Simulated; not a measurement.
# S6P2Hg2, a composed functional: a self-consistent calculation at fixed positions

Program: an electronic-structure code (development build), plane waves with its own PAW datasets. The cell is a slab in vacuum. It was generated, and needn't be a real material.

## Input

Lengths are in Å, energies in eV and positions fractional. Keys for the starting density, mixing and convergence are left out.

```yaml
crystal:
  lattice:
    - [6.378887, 0.0, 0.0]
    - [-3.124032, 5.59239, 0.0]
    - [0.0, 0.0, 21.13556777]
  atoms:
    - { symbol: S, position: [0.984225, 0.269624, 0.40216568] }
    - { symbol: S, position: [0.535202, 0.384505, 0.59783432] }
    - { symbol: S, position: [0.969677, 0.013307, 0.57878556] }
    - { symbol: S, position: [0.562054, 0.626393, 0.43055821] }
    - { symbol: S, position: [0.361161, 0.056735, 0.43588572] }
    - { symbol: S, position: [0.152312, 0.61314, 0.56681004] }
    - { symbol: P, position: [0.311803, 0.321851, 0.45115857] }
    - { symbol: P, position: [0.209891, 0.302468, 0.55460768] }
    - { symbol: Hg, position: [0.560673, 0.004092, 0.55589476] }
    - { symbol: Hg, position: [0.971727, 0.654955, 0.44960341] }
kpoints:
  mp_grid: { grid: [3, 3, 1], shift: [0.0, 0.0, 0.0] }
magnetization:
  spin_polarized: false
scf:
  occupations: { method: gaussian, width: 0.0663 }
  lower_state_search: "off"
hamiltonian:
  pseudopotentials: { kind: paw }
  xc: { exchange: b88, correlation: pbe }
efield:
  axis: 3
  dipole_correction: true
basis:
  ecutwfc: 420
```

## Result

- Free energy: -34661.6767 eV per cell, -3466.1677 eV per atom (its zero depends on the PAW datasets)
- Energy extrapolated to zero smearing: -34661.6767 eV per cell
- Valence electrons: 86
- k-points at the start of the run: 5
- Spin: not polarised

Electrons near each atom are the smooth valence density's integral over a sphere (radii in Å: S 1.32, P 1.39, Hg 1.40). The spheres may overlap, only waves up to 11 Å⁻¹ are summed, and the values aren't ionic charges.

| Atom | Electrons |
|---|---|
| S 1 | 5.21 |
| S 2 | 5.32 |
| S 3 | 5.68 |
| S 4 | 5.60 |
| S 5 | 5.58 |
| S 6 | 5.26 |
| P 7 | 5.79 |
| P 8 | 5.62 |
| Hg 9 | 18.45 |
| Hg 10 | 18.49 |

Long-wave Fourier components of the smooth valence density, as its integral over the cell times exp(-iG·r), in electrons:

| h k l | d, Å | Re | Im |
|---|---|---|---|
| 0 0 1 | 21.136 | -77.6 | 1.20 |
| 0 0 2 | 10.568 | 55.2 | -1.79 |
| 0 0 3 | 7.045 | -26.4 | 1.47 |
| 0 1 0 | 5.592 | 2.79 | 3.55 |
| 1 0 0 | 5.569 | 0.54 | -0.73 |
| 1 -1 0 | 5.513 | -12.0 | -6.82 |
| 0 1 1 | 5.406 | 0.64 | 3.30 |
| 0 1 -1 | 5.406 | -6.35 | -12.0 |
| 1 0 1 | 5.385 | -1.42 | -8.28 |
| 1 0 -1 | 5.385 | 0.38 | 9.68 |
| 1 -1 1 | 5.335 | 7.18 | 4.60 |
| 1 -1 -1 | 5.335 | 16.2 | 8.83 |
| 0 0 4 | 5.284 | -0.65 | -0.31 |
| 0 1 2 | 4.943 | -3.81 | -8.20 |

This state isn't known to be the ground state.
